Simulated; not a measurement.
# Ni4CeCd, r2SCAN: a self-consistent calculation at fixed positions

Program: an electronic-structure code (development build), plane waves with its own PAW datasets. The cell is strained, with displaced atoms. It was generated, and needn't be a real material.

## Input

Lengths are in Å, energies in eV and positions fractional. Keys for the starting density, mixing and convergence are left out.

```yaml
crystal:
  lattice:
    - [-0.119544, 3.380066, 3.633114]
    - [3.428179, -0.077247, 3.590816]
    - [3.360822, 3.270411, -0.00989]
  atoms:
    - { symbol: Ni, position: [0.62558, 0.669728, 0.627177] }
    - { symbol: Ni, position: [0.096296, 0.619318, 0.65355] }
    - { symbol: Ni, position: [0.623425, 0.649601, 0.142536] }
    - { symbol: Ni, position: [0.626419, 0.135313, 0.614715] }
    - { symbol: Ce, position: [0.263129, 0.239755, 0.241734] }
    - { symbol: Cd, position: [0.986195, 0.996363, 0.002249] }
kpoints:
  mp_grid: { grid: [5, 5, 5], shift: [0.5, 0.5, 0.5] }
magnetization:
  spin_polarized: true
scf:
  occupations: { method: fermi_dirac, width: 0.026 }
hamiltonian:
  pseudopotentials: { kind: paw }
  xc: r2scan
basis:
  ecutwfc: 500
```

## Result

- Free energy: -38240.4063 eV per cell, -6373.4010 eV per atom (its zero depends on the PAW datasets)
- Energy extrapolated to zero smearing: -38240.4045 eV per cell
- Valence electrons: 104
- k-points at the start of the run: 63
- Spin: collinear, with every site's spin moment under 0.01 μB

Electrons near each atom are the smooth valence density's integral over a sphere (radii in Å: Ni 1.38, Ce 1.40, Cd 1.40). The spheres may overlap, only waves up to 11 Å⁻¹ are summed, and the values aren't ionic charges.

| Atom | Electrons |
|---|---|
| Ni 1 | 18.01 |
| Ni 2 | 17.93 |
| Ni 3 | 17.98 |
| Ni 4 | 17.97 |
| Ce 5 | 9.57 |
| Cd 6 | 18.97 |

Long-wave Fourier components of the smooth valence density, as its integral over the cell times exp(-iG·r), in electrons:

| h k l | d, Å | Re | Im |
|---|---|---|---|
| 1 0 0 | 4.118 | -4.70 | 18.4 |
| 0 1 0 | 4.054 | -1.29 | 18.3 |
| 0 0 1 | 3.941 | -5.21 | 14.7 |
| 1 1 1 | 3.927 | -5.54 | -14.2 |
| 1 1 0 | 3.616 | 0.55 | 2.12 |
| 0 1 1 | 3.450 | 6.58 | -0.27 |
| 1 0 1 | 3.360 | 11.0 | 1.17 |
| 1 0 -1 | 2.514 | 15.6 | -5.88 |
| 1 2 1 | 2.479 | 15.5 | 5.29 |
| 1 -1 0 | 2.476 | 14.0 | 3.22 |
| 2 1 1 | 2.472 | 14.8 | -0.24 |
| 0 1 -1 | 2.451 | 13.7 | 1.96 |
| 1 1 2 | 2.344 | 14.7 | 7.93 |
| 2 1 0 | 2.182 | 24.7 | 19.3 |

This state isn't known to be the ground state. An open f shell has many self-consistent states, and a run often ends in a higher one.
